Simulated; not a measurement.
# S6P2Ag2, PBE: a self-consistent calculation at fixed positions

Program: an electronic-structure code (development build), plane waves with its own PAW datasets. The cell is strained, with displaced atoms. It was generated, and needn't be a real material.

## Input

Lengths are in Å, energies in eV and positions fractional. Keys for the starting density, mixing and convergence are left out.

```yaml
crystal:
  lattice:
    - [5.607951, 3.482385, -0.010367]
    - [5.623274, -3.506931, -0.012702]
    - [1.59149, -3.499893, -5.482409]
  atoms:
    - { symbol: S, position: [0.191711, 0.113762, 0.046958] }
    - { symbol: S, position: [0.784877, 0.861675, 0.975483] }
    - { symbol: P, position: [0.36418, 0.937419, 0.426486] }
    - { symbol: P, position: [0.652266, 0.068849, 0.58927] }
    - { symbol: S, position: [0.286878, 0.20672, 0.509481] }
    - { symbol: S, position: [0.69008, 0.778156, 0.489689] }
    - { symbol: S, position: [0.2642, 0.684265, 0.62339] }
    - { symbol: S, position: [0.710126, 0.342303, 0.365114] }
    - { symbol: Ag, position: [0.242685, 0.738348, 0.001985] }
    - { symbol: Ag, position: [0.730914, 0.272102, 0.013887] }
kpoints:
  mp_grid: { grid: [3, 4, 4], shift: [0.0, 0.0, 0.0] }
magnetization:
  spin_polarized: false
scf:
  occupations: { method: fermi_dirac }
  lower_state_search: "off"
hamiltonian:
  pseudopotentials: { kind: paw }
  xc: pbe
basis:
  ecutwfc: 420
```

## Result

- Free energy: -22104.7218 eV per cell, -2210.4722 eV per atom (its zero depends on the PAW datasets)
- Energy extrapolated to zero smearing: -22104.7188 eV per cell
- Valence electrons: 84
- k-points at the start of the run: 26
- Spin: not polarised

Electrons near each atom are the smooth valence density's integral over a sphere (radii in Å: S 1.32, P 1.39, Ag 1.40). The spheres may overlap, only waves up to 11 Å⁻¹ are summed, and the values aren't ionic charges.

| Atom | Electrons |
|---|---|
| S 1 | 5.33 |
| S 2 | 5.29 |
| P 3 | 6.09 |
| P 4 | 5.39 |
| S 5 | 5.66 |
| S 6 | 5.74 |
| S 7 | 5.46 |
| S 8 | 5.50 |
| Ag 9 | 17.92 |
| Ag 10 | 17.89 |

Long-wave Fourier components of the smooth valence density, as the integral over the cell of the density times exp(-iG·r), in electrons:

| h k l | d, Å | Re | Im |
|---|---|---|---|
| 0 1 1 | 5.543 | -8.47 | 0.69 |
| 1 0 0 | 5.522 | -7.28 | -0.12 |
| 0 0 1 | 5.478 | 20.5 | -2.22 |
| 1 1 0 | 5.392 | 26.5 | -0.04 |
| 0 1 0 | 4.877 | 6.53 | 0.94 |
| 1 0 -1 | 4.867 | 4.81 | 0.24 |
| 1 1 1 | 4.527 | 24.7 | 0.50 |
| 1 -1 -1 | 3.495 | -15.7 | -3.37 |
| 1 1 -1 | 3.397 | 31.7 | 3.15 |
| 0 1 2 | 3.339 | 3.85 | 0.45 |
| 1 0 1 | 3.333 | 8.27 | 0.67 |
| 1 2 1 | 3.303 | -13.5 | -0.28 |
| 2 1 0 | 3.291 | -4.04 | -0.36 |
| 1 -1 -2 | 2.947 | -20.0 | -4.91 |

This state isn't known to be the ground state.
